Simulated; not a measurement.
# O4V2Cr2, a composed functional: a self-consistent calculation at fixed positions

Program: an electronic-structure code (development build), plane waves with its own PAW datasets. The cell is a known structure type with other elements put in, at an estimated volume. It was generated, and needn't be a real material.

## Input

Lengths are in Å, energies in eV and positions fractional. Keys for the starting density, mixing and convergence are left out.

```yaml
crystal:
  lattice:
    - [3.02817284, 0.0, 0.0]
    - [-1.51408642, 2.62247816, 0.0]
    - [0.0, 0.0, 11.42324729]
  atoms:
    - { symbol: O, position: [0.3333, 0.6667, 0.0892] }
    - { symbol: O, position: [0.6666, 0.3333, 0.5892] }
    - { symbol: O, position: [0.3333, 0.6667, 0.4108] }
    - { symbol: O, position: [0.6667, 0.3334, 0.9108] }
    - { symbol: V, position: [0.3333, 0.6667, 0.25] }
    - { symbol: V, position: [0.6666, 0.3333, 0.75] }
    - { symbol: Cr, position: [0.0, 0.0, 0.0] }
    - { symbol: Cr, position: [0.0, 0.0, 0.5] }
kpoints:
  mp_grid: { grid: [7, 7, 2], shift: [0.0, 0.0, 0.0] }
magnetization:
  spin_polarized: false
scf:
  occupations: { method: gaussian, width: 0.0434 }
  lower_state_search: "off"
hamiltonian:
  pseudopotentials: { kind: paw }
  xc: { exchange: r2scan, correlation: pbesol }
basis:
  ecutwfc: 500
```

## Result

- Free energy: -14893.9170 eV per cell, -1861.7396 eV per atom (its zero depends on the PAW datasets)
- Energy extrapolated to zero smearing: -14893.9077 eV per cell
- Valence electrons: 78
- k-points at the start of the run: 50
- Spin: not polarised

Electrons near each atom are the smooth valence density's integral over a sphere (radii in Å: O 0.95, V 1.40, Cr 1.40). The spheres may overlap, only waves up to 11 Å⁻¹ are summed, and the values aren't ionic charges.

| Atom | Electrons |
|---|---|
| O 1 | 5.84 |
| O 2 | 5.84 |
| O 3 | 5.84 |
| O 4 | 5.84 |
| V 5 | 12.65 |
| V 6 | 12.65 |
| Cr 7 | 13.89 |
| Cr 8 | 13.88 |

Long-wave Fourier components of the smooth valence density, as its integral over the cell times exp(-iG·r), in electrons:

| h k l | d, Å | Re | Im |
|---|---|---|---|
| 0 0 2 | 5.712 | 11.6 | 0.00 |
| 0 0 4 | 2.856 | 23.6 | 0.00 |
| 0 1 0 | 2.623 | 1.41 | 0.00 |
| 1 0 0 | 2.623 | 1.41 | 0.00 |
| 1 -1 0 | 2.623 | 1.40 | 0.00 |
| 0 1 1 | 2.556 | 19.8 | 0.00 |
| 0 1 -1 | 2.556 | -19.8 | 0.00 |
| 1 0 1 | 2.556 | -19.8 | 0.00 |
| 1 0 -1 | 2.556 | 19.8 | 0.01 |
| 1 -1 1 | 2.556 | 19.8 | 0.01 |
| 1 -1 -1 | 2.556 | -19.8 | -0.01 |
| 0 1 2 | 2.383 | 19.2 | 0.00 |
| 0 1 -2 | 2.383 | 19.2 | 0.00 |
| 1 0 2 | 2.383 | 19.2 | 0.00 |

This state isn't known to be the ground state.
